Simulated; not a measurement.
# ZnSbLi2, PBE with spin-orbit coupling: a self-consistent calculation at fixed positions

Program: an electronic-structure code (development build), plane waves with its own PAW datasets. The cell is a known structure type with other elements put in, at an estimated volume, with no exact symmetry. It was generated, and needn't be a real material.

## Input

Lengths are in Å, energies in eV and positions fractional. Keys for the starting density, mixing and convergence are left out.

```yaml
crystal:
  lattice:
    - [-0.05784311, 3.22701287, 3.23303277]
    - [3.07725169, -0.07598219, 3.25117185]
    - [3.06945556, 3.23735581, -0.06818606]
  atoms:
    - { symbol: Zn, position: [0.839045, 0.734612, 0.720263] }
    - { symbol: Sb, position: [0.502291, 0.469719, 0.587041] }
    - { symbol: Li, position: [0.037322, 0.023816, 0.978055] }
    - { symbol: Li, position: [0.287523, 0.24369, 0.271775] }
kpoints:
  mp_grid: { grid: [5, 5, 5], shift: [0.0, 0.0, 0.0] }
magnetization:
  noncollinear: true
  spin_orbit: true
scf:
  occupations: { method: cold, width: 0.0269 }
hamiltonian:
  pseudopotentials: { kind: paw_fr }
  xc: pbe
basis:
  ecutwfc: 420
```

## Result

- Free energy: -10216.0312 eV per cell, -2554.0078 eV per atom (its zero depends on the PAW datasets)
- Energy extrapolated to zero smearing: -10216.0312 eV per cell
- Valence electrons: 33
- k-points at the start of the run: 63
- Spin: spinor wavefunctions, with every site's spin moment under 0.01 μB

Electrons near each atom are the smooth valence density's integral over a sphere (radii in Å: Zn 1.40, Sb 1.40, Li 1.40). The spheres may overlap, only waves up to 11 Å⁻¹ are summed, and the values aren't ionic charges.

| Atom | Electrons |
|---|---|
| Zn 1 | 11.34 |
| Sb 2 | 13.28 |
| Li 3 | 2.73 |
| Li 4 | 2.86 |

Long-wave Fourier components of the smooth valence density, as its integral over the cell times exp(-iG·r), in electrons:

| h k l | d, Å | Re | Im |
|---|---|---|---|
| 0 1 0 | 3.747 | -9.07 | 4.96 |
| 0 0 1 | 3.735 | -8.90 | 12.9 |
| 1 0 0 | 3.724 | -3.91 | 5.55 |
| 1 1 1 | 3.633 | -9.46 | -3.74 |
| 1 1 0 | 3.275 | 1.37 | 5.28 |
| 1 0 1 | 3.269 | -0.04 | -1.31 |
| 0 1 1 | 3.102 | 0.34 | -5.44 |
| 0 1 -1 | 2.345 | 15.4 | 3.85 |
| 2 1 1 | 2.283 | 13.8 | -9.37 |
| 1 -1 0 | 2.274 | 15.3 | -6.22 |
| 1 0 -1 | 2.270 | 14.0 | -2.11 |
| 1 2 1 | 2.234 | 16.2 | -3.47 |
| 1 1 2 | 2.227 | 13.8 | -6.66 |
| 1 -1 1 | 1.985 | -0.48 | 8.28 |

This state isn't known to be the ground state.
